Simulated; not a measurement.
# O8Cd2Dy2, PBE: a self-consistent calculation at fixed positions

Program: an electronic-structure code (development build), plane waves with its own PAW datasets. The cell is a known structure type with other elements put in, at an estimated volume. It was generated, and needn't be a real material.

## Input

Lengths are in Å, energies in eV and positions fractional. Keys for the starting density, mixing and convergence are left out.

```yaml
crystal:
  lattice:
    - [0.0, -2.08663944, 3.37466413]
    - [2.46005741, -3.37112291, -6.74932826]
    - [6.39921548, 0.0, 0.0]
  atoms:
    - { symbol: O, position: [0.65, 0.15, 0.05] }
    - { symbol: O, position: [0.65, 0.65, 0.05] }
    - { symbol: O, position: [0.35, 0.35, 0.95] }
    - { symbol: O, position: [0.35, 0.85, 0.95] }
    - { symbol: Cd, position: [0.5, 0.0, 0.5] }
    - { symbol: Cd, position: [0.5, 0.5, 0.5] }
    - { symbol: Dy, position: [0.0, 0.0, 0.0], spin: 5.0 }
    - { symbol: Dy, position: [0.0, 0.5, 0.0], spin: -5.0 }
    - { symbol: O, position: [0.887, 0.387, 0.339] }
    - { symbol: O, position: [0.887, 0.887, 0.339] }
    - { symbol: O, position: [0.113, 0.113, 0.661] }
    - { symbol: O, position: [0.113, 0.613, 0.661] }
kpoints:
  mp_grid: { grid: [5, 3, 3], shift: [0.5, 0.0, 0.5] }
magnetization:
  spin_polarized: true
scf:
  occupations: { method: gaussian, width: 0.0137 }
hamiltonian:
  pseudopotentials: { kind: paw }
  xc: pbe
basis:
  ecutwfc: 420
```

## Result

- Free energy: -42254.9893 eV per cell, -3521.2491 eV per atom (its zero depends on the PAW datasets)
- Energy extrapolated to zero smearing: -42254.9888 eV per cell
- Valence electrons: 128
- k-points at the start of the run: 23
- Spin: collinear
- Total spin moment of the cell: about -1.1 μB

Electrons near each atom are the smooth valence density's integral over a sphere (radii in Å: O 0.95, Cd 1.40, Dy 1.40). The spheres may overlap, only waves up to 11 Å⁻¹ are summed, and the values aren't ionic charges. The spin moments are the program's own, from other spheres that don't overlap.

| Atom | Electrons | Spin moment, μB |
|---|---|---|
| O 1 | 5.51 | 0.01 |
| O 2 | 5.51 | -0.43 |
| O 3 | 5.51 | -0.43 |
| O 4 | 5.51 | 0.01 |
| Cd 5 | 18.42 | 0.00 |
| Cd 6 | 18.42 | -0.01 |
| Dy 7 | 18.20 | 5.08 |
| Dy 8 | 18.20 | -5.11 |
| O 9 | 5.54 | -0.20 |
| O 10 | 5.54 | 0.11 |
| O 11 | 5.54 | 0.11 |
| O 12 | 5.54 | -0.20 |

Long-wave Fourier components of the smooth valence density, as its integral over the cell times exp(-iG·r), in electrons:

| h k l | d, Å | Re | Im |
|---|---|---|---|
| 0 0 1 | 5.975 | 8.33 | 0.00 |
| 1 -1 0 | 3.968 | -0.04 | 0.00 |
| 0 2 1 | 3.375 | 1.45 | 0.00 |
| 1 0 0 | 3.375 | 1.45 | 0.00 |
| 1 -2 0 | 3.375 | 1.45 | 0.00 |
| 0 2 0 | 3.208 | 51.1 | 0.00 |
| 1 0 1 | 3.208 | 51.1 | 0.00 |
| 1 -2 -1 | 3.208 | 51.1 | 0.00 |
| 0 0 2 | 2.988 | 58.0 | 0.00 |
| 0 2 2 | 2.727 | 19.0 | 0.00 |
| 1 0 -1 | 2.727 | 19.0 | 0.00 |
| 1 -2 1 | 2.727 | 19.0 | 0.00 |
| 0 2 -1 | 2.481 | -16.1 | 0.00 |
| 1 0 2 | 2.481 | -16.1 | 0.00 |

This state isn't known to be the ground state. An open f shell has many self-consistent states, and a run often ends in a higher one.
